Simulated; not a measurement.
# CaO, PBE: a self-consistent calculation at fixed positions

Program: an electronic-structure code (development build), plane waves with its own PAW datasets. The cell is a known structure type with other elements put in, at an estimated volume. It was generated, and needn't be a real material.

## Input

Lengths are in Å, energies in eV and positions fractional. Keys for the starting density, mixing and convergence are left out.

```yaml
crystal:
  lattice:
    - [0.0, 2.558935, 2.558935]
    - [2.558935, 0.0, 2.558935]
    - [2.558935, 2.558935, 0.0]
  atoms:
    - { symbol: Ca, position: [0.0, 0.0, 0.0] }
    - { symbol: O, position: [0.5, 0.5, 0.5] }
kpoints:
  mp_grid: { grid: [6, 6, 6], shift: [0.0, 0.0, 0.0] }
magnetization:
  spin_polarized: false
scf:
  occupations: { method: cold, width: 0.074 }
  lower_state_search: "off"
hamiltonian:
  pseudopotentials: { kind: paw }
  xc: pbe
basis:
  ecutwfc: 420
```

## Result

- Free energy: -2387.4795 eV per cell, -1193.7397 eV per atom (its zero depends on the PAW datasets)
- Energy extrapolated to zero smearing: -2387.4795 eV per cell
- Valence electrons: 16
- k-points at the start of the run: 16
- Spin: not polarised

Electrons near each atom are the smooth valence density's integral over a sphere (radii in Å: Ca 1.40, O 0.95). The spheres may overlap, only waves up to 11 Å⁻¹ are summed, and the values aren't ionic charges.

| Atom | Electrons |
|---|---|
| Ca 1 | 8.43 |
| O 2 | 5.57 |

Long-wave Fourier components of the smooth valence density, as its integral over the cell times exp(-iG·r), in electrons:

| h k l | d, Å | Re | Im |
|---|---|---|---|
| 0 0 1 | 2.955 | 1.03 | 0.00 |
| 0 1 0 | 2.955 | 1.03 | 0.00 |
| 1 0 0 | 2.955 | 1.03 | 0.00 |
| 1 1 1 | 2.955 | 1.03 | 0.00 |
| 0 1 1 | 2.559 | 8.93 | 0.00 |
| 1 0 1 | 2.559 | 8.93 | 0.00 |
| 1 1 0 | 2.559 | 8.93 | 0.00 |
| 0 1 -1 | 1.809 | 5.53 | 0.00 |
| 1 0 -1 | 1.809 | 5.53 | 0.00 |
| 1 1 2 | 1.809 | 5.53 | 0.00 |
| 1 2 1 | 1.809 | 5.53 | 0.00 |
| 1 -1 0 | 1.809 | 5.53 | 0.00 |
| 2 1 1 | 1.809 | 5.53 | 0.00 |
| 0 1 2 | 1.543 | 0.33 | 0.00 |

This state isn't known to be the ground state.
